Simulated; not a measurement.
# NH2, PBEsol: a self-consistent calculation at fixed positions

Program: an electronic-structure code (development build), plane waves with its own PAW datasets. The system is an isolated atom, molecule or cluster in a periodic box.

## Input

Lengths are in Å, energies in eV and positions fractional. Keys for the starting density, mixing and convergence are left out.

```yaml
crystal:
  lattice:
    - [9.774612, 0.0, 0.0]
    - [0.0, 9.774612, 0.0]
    - [0.0, 0.0, 9.774612]
  atoms:
    - { symbol: "N", position: [0.5, 0.5, 0.5] }
    - { symbol: H, position: [0.579516241, 0.5, 0.555162843] }
    - { symbol: H, position: [0.420483759, 0.5, 0.555162843] }
kpoints:
  mp_grid: { grid: [1, 1, 1], shift: [0.0, 0.0, 0.0] }
magnetization:
  spin_polarized: true
scf:
  occupations: { method: fermi_dirac }
hamiltonian:
  pseudopotentials: { kind: paw }
  xc: pbesol
basis:
  ecutwfc: 420
```

## Result

- Free energy: -407.6616 eV per cell, -135.8872 eV per atom (its zero depends on the PAW datasets)
- Energy extrapolated to zero smearing: -407.6616 eV per cell
- Valence electrons: 7
- k-points at the start of the run: 1
- Spin: collinear
- Total spin moment of the cell: about 1.0 μB

Electrons near each atom are the smooth valence density's integral over a sphere (radii in Å: N 1.02, H 0.66). The spheres may overlap, only waves up to 11 Å⁻¹ are summed, and the values aren't ionic charges. The spin moments are the program's own, from other spheres that don't overlap.

| Atom | Electrons | Spin moment, μB |
|---|---|---|
| N 1 | 5.12 | 0.20 |
| H 2 | 1.11 | 0.00 |
| H 3 | 1.11 | 0.00 |

Long-wave Fourier components of the smooth valence density, as its integral over the cell times exp(-iG·r), in electrons:

| h k l | d, Å | Re | Im |
|---|---|---|---|
| 0 0 1 | 9.775 | -6.58 | 0.44 |
| 0 1 0 | 9.775 | -6.70 | 0.00 |
| 1 0 0 | 9.775 | -6.54 | 0.00 |
| 0 1 1 | 6.912 | 6.30 | -0.43 |
| 0 1 -1 | 6.912 | 6.30 | 0.43 |
| 1 0 1 | 6.912 | 6.15 | -0.38 |
| 1 0 -1 | 6.912 | 6.15 | 0.38 |
| 1 1 0 | 6.912 | 6.26 | 0.00 |
| 1 -1 0 | 6.912 | 6.26 | 0.00 |
| 1 1 1 | 5.643 | -5.90 | 0.37 |
| 1 1 -1 | 5.643 | -5.90 | -0.37 |
| 1 -1 1 | 5.643 | -5.90 | 0.37 |
| 1 -1 -1 | 5.643 | -5.90 | -0.37 |
| 0 0 2 | 4.887 | 5.48 | -0.75 |

This state isn't known to be the ground state.
